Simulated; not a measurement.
# BaGaHSn, a composed functional: a self-consistent calculation at fixed positions

Program: an electronic-structure code (development build), plane waves with its own PAW datasets. The cell is strained, with displaced atoms. It was generated, and needn't be a real material.

## Input

Lengths are in Å, energies in eV and positions fractional. Keys for the starting density, mixing and convergence are left out.

```yaml
crystal:
  lattice:
    - [4.526579, 0.013013, -0.046712]
    - [-2.25202, 3.872387, 0.019882]
    - [-0.054284, -0.004661, 5.216336]
  atoms:
    - { symbol: Ba, position: [0.948433, 0.969046, 0.996311] }
    - { symbol: Ga, position: [0.677892, 0.321241, 0.552076] }
    - { symbol: H, position: [0.624703, 0.279153, 0.848501] }
    - { symbol: Sn, position: [0.347264, 0.651607, 0.45404] }
kpoints:
  mp_grid: { grid: [5, 5, 4], shift: [0.0, 0.5, 0.5] }
magnetization:
  spin_polarized: false
scf:
  occupations: { method: fermi_dirac, width: 0.011 }
  lower_state_search: "off"
hamiltonian:
  pseudopotentials: { kind: paw }
  xc: { exchange: r2scan, correlation: pbe }
basis:
  ecutwfc: 500
```

## Result

- Free energy: -15810.1894 eV per cell, -3952.5474 eV per atom (its zero depends on the PAW datasets)
- Energy extrapolated to zero smearing: -15810.1894 eV per cell
- Valence electrons: 38
- k-points at the start of the run: 50
- Spin: not polarised

Electrons near each atom are the smooth valence density's integral over a sphere (radii in Å: Ba 1.40, Ga 1.40, H 0.66, Sn 1.40). The spheres may overlap, only waves up to 11 Å⁻¹ are summed, and the values aren't ionic charges.

| Atom | Electrons |
|---|---|
| Ba 1 | 7.38 |
| Ga 2 | 12.29 |
| H 3 | 0.73 |
| Sn 4 | 12.44 |

Long-wave Fourier components of the smooth valence density, as its integral over the cell times exp(-iG·r), in electrons:

| h k l | d, Å | Re | Im |
|---|---|---|---|
| 0 0 1 | 5.215 | -14.5 | 1.23 |
| 1 0 0 | 3.919 | -6.12 | 3.24 |
| 1 -1 0 | 3.899 | -5.30 | 1.35 |
| 0 1 0 | 3.879 | -5.53 | -0.98 |
| 1 0 -1 | 3.162 | 17.0 | 0.46 |
| 1 -1 -1 | 3.149 | 6.46 | 0.65 |
| 0 1 -1 | 3.115 | 6.70 | 1.51 |
| 0 1 1 | 3.110 | 17.2 | 1.71 |
| 1 0 1 | 3.105 | 6.42 | -0.10 |
| 1 -1 1 | 3.098 | 16.6 | -1.90 |
| 0 0 2 | 2.608 | 14.8 | -0.48 |
| 2 -1 0 | 2.263 | 15.3 | -2.43 |
| 1 1 0 | 2.251 | 15.5 | 1.21 |
| 1 -2 0 | 2.240 | 15.2 | -3.64 |

This state isn't known to be the ground state.
